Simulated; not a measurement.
# O6K4C2, r2SCAN: a self-consistent calculation at fixed positions

Program: an electronic-structure code (development build), plane waves with its own PAW datasets. The cell is strained, with displaced atoms. It was generated, and needn't be a real material.

## Input

Lengths are in Å, energies in eV and positions fractional. Keys for the starting density, mixing and convergence are left out.

```yaml
crystal:
  lattice:
    - [5.68013, 0.069565, 0.009259]
    - [2.779264, -4.813286, -0.039319]
    - [0.820342, -0.05156, -6.856455]
  atoms:
    - { symbol: O, position: [0.202172, 0.595344, 0.253114] }
    - { symbol: O, position: [0.787587, 0.399247, 0.730899] }
    - { symbol: K, position: [0.344836, 0.32144, 0.739185] }
    - { symbol: K, position: [0.689152, 0.631351, 0.249576] }
    - { symbol: O, position: [0.587954, 0.202596, 0.283313] }
    - { symbol: O, position: [0.234524, 0.193845, 0.21507] }
    - { symbol: O, position: [0.432292, 0.794523, 0.699366] }
    - { symbol: O, position: [0.797413, 0.784764, 0.796684] }
    - { symbol: K, position: [0.981618, 0.009097, 0.513705] }
    - { symbol: K, position: [0.030534, 0.012329, 0.994013] }
    - { symbol: C, position: [0.351177, 0.335167, 0.253073] }
    - { symbol: C, position: [0.647022, 0.667895, 0.772718] }
kpoints:
  mp_grid: { grid: [4, 4, 3], shift: [0.5, 0.5, 0.5] }
magnetization:
  spin_polarized: false
scf:
  occupations: { method: fermi_dirac }
  lower_state_search: "off"
hamiltonian:
  pseudopotentials: { kind: paw }
  xc: r2scan
basis:
  ecutwfc: 500
```

## Result

- Free energy: -10090.6602 eV per cell, -840.8883 eV per atom (its zero depends on the PAW datasets)
- Energy extrapolated to zero smearing: -10090.6602 eV per cell
- Valence electrons: 80
- k-points at the start of the run: 24
- Spin: not polarised

Electrons near each atom are the smooth valence density's integral over a sphere (radii in Å: O 0.95, K 1.40, C 1.06). The spheres may overlap, only waves up to 11 Å⁻¹ are summed, and the values aren't ionic charges.

| Atom | Electrons |
|---|---|
| O 1 | 6.01 |
| O 2 | 5.92 |
| K 3 | 7.84 |
| K 4 | 7.84 |
| O 5 | 6.10 |
| O 6 | 5.97 |
| O 7 | 6.08 |
| O 8 | 5.90 |
| K 9 | 7.91 |
| K 10 | 7.89 |
| C 11 | 6.31 |
| C 12 | 5.90 |

Long-wave Fourier components of the smooth valence density, as its integral over the cell times exp(-iG·r), in electrons:

| h k l | d, Å | Re | Im |
|---|---|---|---|
| 0 0 1 | 6.857 | -0.95 | 0.54 |
| 1 0 0 | 4.932 | -0.80 | 0.66 |
| 0 1 0 | 4.846 | 0.54 | -1.99 |
| 1 1 0 | 4.819 | 1.03 | -1.32 |
| 1 0 1 | 4.194 | -5.62 | -1.26 |
| 1 1 1 | 4.162 | 5.29 | -1.03 |
| 0 1 1 | 3.992 | -6.81 | 2.48 |
| 0 1 -1 | 3.925 | 7.99 | -0.84 |
| 1 0 -1 | 3.837 | 11.2 | -1.36 |
| 1 1 -1 | 3.754 | -11.7 | -1.85 |
| 0 0 2 | 3.429 | -31.4 | -1.86 |
| 1 1 2 | 2.950 | 11.6 | -2.66 |
| 1 0 2 | 2.947 | 13.7 | -0.18 |
| 1 -1 0 | 2.836 | 17.7 | -3.18 |

This state isn't known to be the ground state.
